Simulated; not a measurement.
# Hg2P2Cl2, r2SCAN: a self-consistent calculation at fixed positions

Program: an electronic-structure code (development build), plane waves with its own PAW datasets. The cell is a known structure type with other elements put in, then strained and with its atoms displaced. It was generated, and needn't be a real material.

## Input

Lengths are in Å, energies in eV and positions fractional. Keys for the starting density, mixing and convergence are left out.

```yaml
crystal:
  lattice:
    - [4.236935, 0.006945, -0.021091]
    - [0.006945, 4.24686, -0.040113]
    - [-0.037184, -0.07072, 7.408811]
  atoms:
    - { symbol: Hg, position: [0.221627, 0.23406, 0.203265] }
    - { symbol: Hg, position: [0.769526, 0.757608, 0.80419] }
    - { symbol: P, position: [0.254621, 0.762036, 0.002311] }
    - { symbol: P, position: [0.748678, 0.2749, 0.007209] }
    - { symbol: Cl, position: [0.249558, 0.259038, 0.641966] }
    - { symbol: Cl, position: [0.720338, 0.742846, 0.35859] }
kpoints:
  mp_grid: { grid: [4, 4, 3], shift: [0.5, 0.5, 0.5] }
magnetization:
  spin_polarized: false
scf:
  occupations: { method: methfessel_paxton, width: 0.0138 }
  lower_state_search: "off"
hamiltonian:
  pseudopotentials: { kind: paw }
  xc: r2scan
basis:
  ecutwfc: 500
```

## Result

- Free energy: -31338.7117 eV per cell, -5223.1186 eV per atom (its zero depends on the PAW datasets)
- Energy extrapolated to zero smearing: -31338.7116 eV per cell
- Valence electrons: 64
- k-points at the start of the run: 24
- Spin: not polarised

Electrons near each atom are the smooth valence density's integral over a sphere (radii in Å: Hg 1.40, P 1.39, Cl 1.28). The spheres may overlap, only waves up to 11 Å⁻¹ are summed, and the values aren't ionic charges.

| Atom | Electrons |
|---|---|
| Hg 1 | 18.57 |
| Hg 2 | 18.55 |
| P 3 | 4.35 |
| P 4 | 4.34 |
| Cl 5 | 6.12 |
| Cl 6 | 6.12 |

Long-wave Fourier components of the smooth valence density, as its integral over the cell times exp(-iG·r), in electrons:

| h k l | d, Å | Re | Im |
|---|---|---|---|
| 0 0 1 | 7.407 | 11.7 | -0.49 |
| 0 1 0 | 4.246 | 1.55 | 0.09 |
| 1 0 0 | 4.237 | 3.62 | 0.04 |
| 0 1 -1 | 3.714 | 21.1 | 1.43 |
| 0 0 2 | 3.704 | -20.1 | 0.80 |
| 1 0 -1 | 3.694 | 21.7 | 0.83 |
| 1 0 1 | 3.662 | -18.1 | 0.58 |
| 0 1 1 | 3.654 | -19.4 | -0.09 |
| 1 1 0 | 3.004 | -27.7 | -2.37 |
| 1 -1 0 | 2.994 | 28.3 | 0.37 |
| 0 1 -2 | 2.818 | 19.0 | 0.90 |
| 1 1 -1 | 2.804 | 5.19 | -0.03 |
| 1 0 -2 | 2.802 | 17.2 | 1.44 |
| 1 -1 1 | 2.782 | 2.55 | -0.78 |

This state isn't known to be the ground state.
